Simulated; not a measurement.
# Ag4O4Rb4, a composed functional: a self-consistent calculation at fixed positions

Program: an electronic-structure code (development build), plane waves with its own PAW datasets. The cell is strained, with displaced atoms. It was generated, and needn't be a real material.

## Input

Lengths are in Å, energies in eV and positions fractional. Keys for the starting density, mixing and convergence are left out.

```yaml
crystal:
  lattice:
    - [-0.020182, 0.007026, 5.721475]
    - [5.001245, -5.050398, 2.836685]
    - [5.037045, 5.066016, -2.872368]
  atoms:
    - { symbol: Ag, position: [0.154158, 0.995335, 0.287859] }
    - { symbol: Ag, position: [0.142269, 0.712062, 0.990024] }
    - { symbol: Ag, position: [0.850825, 0.015101, 0.712844] }
    - { symbol: Ag, position: [0.854861, 0.293738, 0.998894] }
    - { symbol: O, position: [0.963421, 0.305109, 0.286861] }
    - { symbol: O, position: [0.298078, 0.711324, 0.294604] }
    - { symbol: O, position: [0.011853, 0.705317, 0.716597] }
    - { symbol: O, position: [0.69968, 0.286971, 0.702614] }
    - { symbol: Rb, position: [0.198254, 0.298018, 0.704523] }
    - { symbol: Rb, position: [0.489776, 0.321774, 0.306228] }
    - { symbol: Rb, position: [0.836679, 0.690909, 0.314121] }
    - { symbol: Rb, position: [0.497481, 0.680772, 0.689349] }
kpoints:
  mp_grid: { grid: [4, 3, 3], shift: [0.0, 0.0, 0.0] }
magnetization:
  spin_polarized: false
scf:
  occupations: { method: cold, width: 0.011 }
  lower_state_search: "off"
hamiltonian:
  pseudopotentials: { kind: paw }
  xc: { exchange: pbe, correlation: pbe }
basis:
  ecutwfc: 420
```

## Result

- Free energy: -45700.1963 eV per cell, -3808.3497 eV per atom (its zero depends on the PAW datasets)
- Energy extrapolated to zero smearing: -45700.1963 eV per cell
- Valence electrons: 136
- k-points at the start of the run: 19
- Spin: not polarised

Electrons near each atom are the smooth valence density's integral over a sphere (radii in Å: Ag 1.40, O 0.95, Rb 1.40). The spheres may overlap, only waves up to 11 Å⁻¹ are summed, and the values aren't ionic charges.

| Atom | Electrons |
|---|---|
| Ag 1 | 18.13 |
| Ag 2 | 18.24 |
| Ag 3 | 18.25 |
| Ag 4 | 18.16 |
| O 5 | 5.54 |
| O 6 | 5.57 |
| O 7 | 5.59 |
| O 8 | 5.62 |
| Rb 9 | 7.49 |
| Rb 10 | 7.50 |
| Rb 11 | 7.50 |
| Rb 12 | 7.50 |

Long-wave Fourier components of the smooth valence density, as the integral over the cell of the density times exp(-iG·r), in electrons:

| h k l | d, Å | Re | Im |
|---|---|---|---|
| 0 0 1 | 7.139 | 10.3 | 1.41 |
| 0 1 0 | 7.117 | 8.09 | -0.98 |
| 0 1 -1 | 5.062 | -12.5 | -0.78 |
| 0 1 1 | 5.019 | -9.13 | 0.26 |
| 1 0 0 | 4.986 | 38.9 | -0.40 |
| 1 0 -1 | 4.986 | 39.8 | -0.38 |
| 1 1 -1 | 4.976 | 38.8 | -1.46 |
| 1 1 0 | 4.956 | 41.5 | 0.01 |
| 0 0 2 | 3.570 | -29.8 | 2.85 |
| 0 2 0 | 3.558 | -27.9 | -0.97 |
| 1 -1 0 | 3.553 | -12.0 | -1.78 |
| 1 1 -2 | 3.551 | -7.39 | -0.07 |
| 1 0 1 | 3.548 | -6.40 | 0.04 |
| 1 0 -2 | 3.547 | -9.66 | -1.37 |

This state isn't known to be the ground state.
